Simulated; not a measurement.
# Cu4Al4O8, PBE +U: a self-consistent calculation at fixed positions

Program: an electronic-structure code (development build), plane waves with its own PAW datasets. The cell matches entry 9008313 of the Crystallography Open Database, at 0.988 times its volume per atom.

## Input

Lengths are in Å, energies in eV and positions fractional. Keys for the starting density, mixing and convergence are left out.

```yaml
crystal:
  lattice:
    - [5.6929908, 0.0, 0.0]
    - [-1.4232477, 2.46513673, 0.0]
    - [0.0, 0.0, 11.24754114]
  atoms:
    - { symbol: Cu, position: [0.166665, 0.66667, 0.25] }
    - { symbol: Cu, position: [0.666665, 0.66667, 0.25] }
    - { symbol: Cu, position: [0.33333, 0.33333, 0.75] }
    - { symbol: Cu, position: [0.83333, 0.33333, 0.75] }
    - { symbol: Al, position: [0.0, 0.0, 0.0] }
    - { symbol: Al, position: [0.5, 0.0, 0.0] }
    - { symbol: Al, position: [0.0, 0.0, 0.5] }
    - { symbol: Al, position: [0.5, 0.0, 0.5] }
    - { symbol: O, position: [0.166665, 0.66667, 0.0859] }
    - { symbol: O, position: [0.666665, 0.66667, 0.0859] }
    - { symbol: O, position: [0.33333, 0.33333, 0.5859] }
    - { symbol: O, position: [0.83333, 0.33333, 0.5859] }
    - { symbol: O, position: [0.166665, 0.66667, 0.4141] }
    - { symbol: O, position: [0.666665, 0.66667, 0.4141] }
    - { symbol: O, position: [0.333335, 0.33334, 0.9141] }
    - { symbol: O, position: [0.833335, 0.33334, 0.9141] }
kpoints:
  mp_grid: { grid: [4, 7, 2], shift: [0.0, 0.0, 0.0] }
magnetization:
  spin_polarized: true
scf:
  occupations: { method: fermi_dirac, width: 0.1036 }
hamiltonian:
  pseudopotentials: { kind: paw }
  xc: pbe
  hubbard:
    projectors: all-electron-ortho-atomic
    sites: [{ species: Cu, l: d, u_eff: 4.63 }]
basis:
  ecutwfc: 420
```

## Result

- Free energy: -33200.6430 eV per cell, -2075.0402 eV per atom (its zero depends on the PAW datasets)
- Energy extrapolated to zero smearing: -33200.6430 eV per cell
- Valence electrons: 136
- k-points at the start of the run: 30
- Spin: collinear, with every site's spin moment under 0.01 μB

Electrons near each atom are the smooth valence density's integral over a sphere (radii in Å: Cu 1.40, Al 1.40, O 0.95). The spheres may overlap, only waves up to 11 Å⁻¹ are summed, and the values aren't ionic charges.

| Atom | Electrons |
|---|---|
| Cu 1 | 19.03 |
| Cu 2 | 19.03 |
| Cu 3 | 19.03 |
| Cu 4 | 19.03 |
| Al 5 | 3.94 |
| Al 6 | 3.94 |
| Al 7 | 3.94 |
| Al 8 | 3.94 |
| O 9 | 5.87 |
| O 10 | 5.87 |
| O 11 | 5.87 |
| O 12 | 5.87 |
| O 13 | 5.87 |
| O 14 | 5.87 |
| O 15 | 5.87 |
| O 16 | 5.87 |

Long-wave Fourier components of the smooth valence density, as its integral over the cell times exp(-iG·r), in electrons:

| h k l | d, Å | Re | Im |
|---|---|---|---|
| 0 0 2 | 5.624 | -41.4 | 0.00 |
| 0 0 4 | 2.812 | 39.1 | 0.00 |
| 2 0 0 | 2.465 | -41.4 | 0.00 |
| 0 1 0 | 2.465 | -41.4 | 0.00 |
| 2 -1 0 | 2.465 | -41.4 | 0.00 |
| 2 0 1 | 2.408 | -58.5 | 0.00 |
| 2 0 -1 | 2.408 | 58.5 | 0.00 |
| 0 1 1 | 2.408 | 58.5 | 0.00 |
| 0 1 -1 | 2.408 | -58.5 | 0.00 |
| 2 -1 1 | 2.408 | 58.5 | 0.00 |
| 2 -1 -1 | 2.408 | -58.5 | 0.00 |
| 2 0 2 | 2.258 | 18.3 | 0.00 |
| 2 0 -2 | 2.258 | 18.3 | 0.00 |
| 0 1 2 | 2.258 | 18.3 | 0.00 |

This state isn't known to be the ground state.
